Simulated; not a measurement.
# In6U2, PBE +U: a self-consistent calculation at fixed positions

Program: an electronic-structure code (development build), plane waves with its own PAW datasets. The cell matches entry 1540234 of the Crystallography Open Database, at 1.012 times its volume per atom.

## Input

Lengths are in Å, energies in eV and positions fractional. Keys for the starting density, mixing and convergence are left out.

```yaml
crystal:
  lattice:
    - [4.61972806, 0.0, 0.0]
    - [0.0, 4.61972806, 0.0]
    - [0.0, 0.0, 9.23945611]
  atoms:
    - { symbol: In, position: [0.0, 0.5, 0.25] }
    - { symbol: In, position: [0.0, 0.5, 0.75] }
    - { symbol: In, position: [0.5, 0.0, 0.25] }
    - { symbol: In, position: [0.5, 0.0, 0.75] }
    - { symbol: In, position: [0.5, 0.5, 0.0] }
    - { symbol: In, position: [0.5, 0.5, 0.5] }
    - { symbol: U, position: [0.0, 0.0, 0.0] }
    - { symbol: U, position: [0.0, 0.0, 0.5] }
kpoints:
  mp_grid: { grid: [4, 4, 2], shift: [0.0, 0.0, 0.0] }
magnetization:
  spin_polarized: true
scf:
  occupations: { method: fermi_dirac }
hamiltonian:
  pseudopotentials: { kind: paw }
  xc: pbe
  hubbard: { projectors: atomic, sites: [{ species: U, l: f, u_eff: 5.06 }] }
basis:
  ecutwfc: 420
```

## Result

- Free energy: -61765.8728 eV per cell, -7720.7341 eV per atom (its zero depends on the PAW datasets)
- Energy extrapolated to zero smearing: -61765.8015 eV per cell
- Valence electrons: 106
- k-points at the start of the run: 12
- Spin: collinear
- Total spin moment of the cell: about 6.1 μB

Electrons near each atom are the smooth valence density's integral over a sphere (radii in Å: In 1.40, U 1.40). The spheres may overlap, only waves up to 11 Å⁻¹ are summed, and the values aren't ionic charges. The spin moments are the program's own, from other spheres that don't overlap.

| Atom | Electrons | Spin moment, μB |
|---|---|---|
| In 1 | 11.53 | 0.01 |
| In 2 | 11.53 | 0.01 |
| In 3 | 11.53 | 0.01 |
| In 4 | 11.53 | 0.01 |
| In 5 | 11.53 | 0.01 |
| In 6 | 11.53 | 0.01 |
| U 7 | 10.95 | 2.77 |
| U 8 | 10.95 | 2.77 |

Long-wave Fourier components of the smooth valence density, as the integral over the cell of the density times exp(-iG·r), in electrons:

| h k l | d, Å | Re | Im |
|---|---|---|---|
| 0 1 0 | 4.620 | -1.76 | 0.00 |
| 1 0 0 | 4.620 | -1.76 | 0.00 |
| 0 0 2 | 4.620 | -1.76 | 0.00 |
| 1 1 0 | 3.267 | -3.77 | 0.00 |
| 1 -1 0 | 3.267 | -3.77 | 0.00 |
| 0 1 2 | 3.267 | -3.77 | 0.00 |
| 0 1 -2 | 3.267 | -3.77 | 0.00 |
| 1 0 2 | 3.267 | -3.77 | 0.00 |
| 1 0 -2 | 3.267 | -3.77 | 0.00 |
| 1 1 2 | 2.667 | 49.3 | 0.00 |
| 1 1 -2 | 2.667 | 49.3 | 0.00 |
| 1 -1 2 | 2.667 | 49.3 | 0.00 |
| 1 -1 -2 | 2.667 | 49.3 | 0.00 |
| 0 2 0 | 2.310 | 40.8 | 0.00 |

This state isn't known to be the ground state. An open f shell has many self-consistent states, and a run often ends in a higher one.
